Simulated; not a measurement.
# O8La4PdLi, a composed functional +U: a self-consistent calculation at fixed positions

Program: an electronic-structure code (development build), plane waves with its own PAW datasets. The cell is a known structure type with other elements put in, then strained and with its atoms displaced. It was generated, and needn't be a real material.

## Input

Lengths are in Å, energies in eV and positions fractional. Keys for the starting density, mixing and convergence are left out.

```yaml
crystal:
  lattice:
    - [-5.926308, 0.084359, -0.154761]
    - [0.084269, -5.849604, 0.023727]
    - [0.125102, 2.899135, 6.111101]
  atoms:
    - { symbol: O, position: [0.755678, 0.703396, 0.946852] }
    - { symbol: O, position: [0.280495, 0.210255, 0.996451] }
    - { symbol: O, position: [0.731896, 0.240626, 0.981861] }
    - { symbol: O, position: [0.277411, 0.742337, 0.022259] }
    - { symbol: La, position: [0.021805, 0.171426, 0.31504] }
    - { symbol: La, position: [0.012551, 0.897403, 0.70141] }
    - { symbol: La, position: [0.496667, 0.346957, 0.714706] }
    - { symbol: La, position: [0.482798, 0.659223, 0.314138] }
    - { symbol: Pd, position: [0.425311, 0.989456, 0.027345] }
    - { symbol: O, position: [0.745118, 0.981899, 0.498495] }
    - { symbol: O, position: [0.267489, 0.492074, 0.529317] }
    - { symbol: O, position: [0.244087, 0.995976, 0.529091] }
    - { symbol: O, position: [0.725164, 0.481359, 0.531479] }
    - { symbol: Li, position: [0.968034, 0.510649, 0.026628] }
kpoints:
  mp_grid: { grid: [3, 4, 3], shift: [0.0, 0.0, 0.0] }
magnetization:
  spin_polarized: false
scf:
  occupations: { method: methfessel_paxton, width: 0.0435 }
  lower_state_search: "off"
hamiltonian:
  pseudopotentials: { kind: paw }
  xc: { exchange: { rpw86: 0.4, slater: 0.6 }, correlation: pbe }
  hubbard: { projectors: atomic, sites: [{ species: Pd, l: d, u_eff: 2.24 }] }
basis:
  ecutwfc: 420
```

## Result

- Free energy: -36075.7182 eV per cell, -2576.8370 eV per atom (its zero depends on the PAW datasets)
- Energy extrapolated to zero smearing: -36075.7176 eV per cell
- Valence electrons: 113
- k-points at the start of the run: 19
- Spin: not polarised

Electrons near each atom are the smooth valence density's integral over a sphere (radii in Å: O 0.95, La 1.40, Pd 1.40, Li 1.40). The spheres may overlap, only waves up to 11 Å⁻¹ are summed, and the values aren't ionic charges.

| Atom | Electrons |
|---|---|
| O 1 | 5.47 |
| O 2 | 5.86 |
| O 3 | 5.50 |
| O 4 | 5.83 |
| La 5 | 8.22 |
| La 6 | 8.46 |
| La 7 | 8.44 |
| La 8 | 8.26 |
| Pd 9 | 18.83 |
| O 10 | 5.65 |
| O 11 | 5.68 |
| O 12 | 5.76 |
| O 13 | 5.59 |
| Li 14 | 3.13 |

Eigenvalues of the Hubbard occupation matrices (for one spin):

- Pd 9 4d: 0.72 0.87 0.97 0.98 0.99

Long-wave Fourier components of the smooth valence density, as its integral over the cell times exp(-iG·r), in electrons:

| h k l | d, Å | Re | Im |
|---|---|---|---|
| 0 0 1 | 6.116 | 6.99 | 2.77 |
| 1 0 0 | 5.918 | -15.8 | -8.96 |
| 0 1 0 | 5.290 | 13.9 | -1.00 |
| 0 1 -1 | 5.261 | 10.3 | 2.92 |
| 1 0 -1 | 4.371 | -7.99 | -6.67 |
| 1 0 1 | 4.144 | -15.3 | -3.42 |
| 1 -1 0 | 4.043 | 0.55 | -7.87 |
| 1 -1 1 | 3.937 | -2.76 | -3.98 |
| 1 1 -1 | 3.927 | -2.02 | -10.3 |
| 1 1 0 | 3.852 | 1.38 | -10.2 |
| 0 1 1 | 3.356 | 10.6 | -1.05 |
| 0 1 -2 | 3.334 | 9.77 | 4.46 |
| 0 0 2 | 3.058 | 33.9 | -4.83 |
| 1 -1 -1 | 2.998 | -30.2 | -13.9 |

This state isn't known to be the ground state.
